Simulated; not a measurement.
# Rb2Na2S2, HSE06: a self-consistent calculation at fixed positions

Program: an electronic-structure code (development build), plane waves with its own PAW datasets. The cell is strained, with displaced atoms. It was generated, and needn't be a real material.

## Input

Lengths are in Å, energies in eV and positions fractional. Keys for the starting density, mixing and convergence are left out.

```yaml
crystal:
  lattice:
    - [4.809328, -0.054027, -0.019067]
    - [-0.054027, 4.782267, 0.067844]
    - [-0.030692, 0.109207, 7.720176]
  atoms:
    - { symbol: Rb, position: [0.016563, 0.472671, 0.622231] }
    - { symbol: Rb, position: [0.559573, 0.083028, 0.325154] }
    - { symbol: Na, position: [0.014461, 0.00562, 0.989043] }
    - { symbol: Na, position: [0.557752, 0.480324, 0.013631] }
    - { symbol: S, position: [0.03494, 0.51338, 0.218235] }
    - { symbol: S, position: [0.511897, 0.973317, 0.796382] }
kpoints:
  mp_grid: { grid: [2, 2, 1], shift: [0, 0, 0] }
magnetization:
  spin_polarized: false
scf:
  occupations: { method: fermi_dirac }
hamiltonian:
  pseudopotentials: { kind: paw }
  xc: hse06
basis:
  ecutwfc: 420
```

## Result

The hybrid ran on the mesh above. Its free energy and density were then corrected to a 4×4×3 mesh, by adding the change that a PBE run showed between the two meshes.

- Free energy: -11324.3286 eV per cell, -1887.3881 eV per atom (its zero depends on the PAW datasets)
- Valence electrons: 48
- k-points at the start of the run: 4
- Spin: not polarised

Electrons near each atom are the smooth valence density's integral over a sphere (radii in Å: Rb 1.40, Na 1.40, S 1.32). The spheres may overlap, only waves up to 11 Å⁻¹ are summed, and the values aren't ionic charges.

| Atom | Electrons |
|---|---|
| Rb 1 | 7.47 |
| Rb 2 | 7.48 |
| Na 3 | 8.28 |
| Na 4 | 8.29 |
| S 5 | 5.29 |
| S 6 | 5.24 |

Long-wave Fourier components of the smooth valence density, as the integral over the cell of the density times exp(-iG·r), in electrons:

| h k l | d, Å | Re | Im |
|---|---|---|---|
| 0 0 1 | 7.718 | 10.4 | -1.75 |
| 1 0 0 | 4.808 | 0.79 | 3.01 |
| 0 1 0 | 4.780 | -0.75 | -4.26 |
| 0 1 1 | 4.116 | -0.01 | 1.94 |
| 1 0 -1 | 4.095 | -2.94 | -0.46 |
| 1 0 1 | 4.067 | -0.25 | 3.13 |
| 0 1 -1 | 4.013 | 4.36 | 0.28 |
| 0 0 2 | 3.859 | 4.45 | -0.64 |
| 1 -1 0 | 3.429 | -2.90 | -1.79 |
| 1 1 0 | 3.353 | -0.39 | 1.52 |
| 1 -1 -1 | 3.163 | 18.4 | -4.89 |
| 1 -1 1 | 3.104 | 14.4 | -2.80 |
| 1 1 1 | 3.091 | 20.4 | -4.39 |
| 1 1 -1 | 3.059 | 12.1 | -2.95 |

This state isn't known to be the ground state.
